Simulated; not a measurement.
# Zr3Sn6, PBE: a self-consistent calculation at fixed positions

Program: an electronic-structure code (development build), plane waves with its own PAW datasets. The cell is a known structure type with other elements put in, at an estimated volume. It was generated, and needn't be a real material.

## Input

Lengths are in Å, energies in eV and positions fractional. Keys for the starting density, mixing and convergence are left out.

```yaml
crystal:
  lattice:
    - [2.733607, 4.734743, 0.0]
    - [-2.733607, 4.734743, 0.0]
    - [0.0, 0.0, 7.465399]
  atoms:
    - { symbol: Zr, position: [0.5, 0.5, 0.5] }
    - { symbol: Zr, position: [0.5, 0.0, 0.83333] }
    - { symbol: Zr, position: [0.0, 0.5, 0.16667] }
    - { symbol: Sn, position: [0.16667, 0.16667, 0.5] }
    - { symbol: Sn, position: [0.83333, 0.33334, 0.83333] }
    - { symbol: Sn, position: [0.66666, 0.16667, 0.16667] }
    - { symbol: Sn, position: [0.83333, 0.83333, 0.5] }
    - { symbol: Sn, position: [0.16667, 0.66666, 0.83333] }
    - { symbol: Sn, position: [0.33334, 0.83333, 0.16667] }
kpoints:
  mp_grid: { grid: [4, 4, 3], shift: [0.0, 0.0, 0.0] }
magnetization:
  spin_polarized: false
scf:
  occupations: { method: gaussian, width: 0.1279 }
  lower_state_search: "off"
hamiltonian:
  pseudopotentials: { kind: paw }
  xc: pbe
basis:
  ecutwfc: 420
```

## Result

- Free energy: -48700.2696 eV per cell, -5411.1411 eV per atom (its zero depends on the PAW datasets)
- Energy extrapolated to zero smearing: -48700.2533 eV per cell
- Valence electrons: 120
- k-points at the start of the run: 8
- Spin: not polarised

Electrons near each atom are the smooth valence density's integral over a sphere (radii in Å: Zr 1.40, Sn 1.40). The spheres may overlap, only waves up to 11 Å⁻¹ are summed, and the values aren't ionic charges.

| Atom | Electrons |
|---|---|
| Zr 1 | 10.07 |
| Zr 2 | 10.07 |
| Zr 3 | 10.07 |
| Sn 4 | 12.42 |
| Sn 5 | 12.42 |
| Sn 6 | 12.42 |
| Sn 7 | 12.42 |
| Sn 8 | 12.42 |
| Sn 9 | 12.42 |

Long-wave Fourier components of the smooth valence density, as its integral over the cell times exp(-iG·r), in electrons:

| h k l | d, Å | Re | Im |
|---|---|---|---|
| 1 1 0 | 4.735 | 2.17 | 0.00 |
| 0 1 0 | 4.735 | 2.17 | 0.00 |
| 1 0 0 | 4.735 | 2.17 | 0.00 |
| 1 1 1 | 3.998 | 4.41 | 0.00 |
| 1 1 -1 | 3.998 | 4.41 | 0.00 |
| 0 1 1 | 3.998 | -2.21 | -3.82 |
| 0 1 -1 | 3.998 | -2.21 | 3.82 |
| 1 0 1 | 3.998 | -2.21 | 3.82 |
| 1 0 -1 | 3.998 | -2.21 | -3.82 |
| 1 1 2 | 2.931 | -4.60 | 0.00 |
| 1 1 -2 | 2.931 | -4.60 | 0.00 |
| 0 1 2 | 2.931 | 2.30 | -3.99 |
| 0 1 -2 | 2.931 | 2.30 | 3.99 |
| 1 0 2 | 2.931 | 2.30 | 3.99 |

This state isn't known to be the ground state.
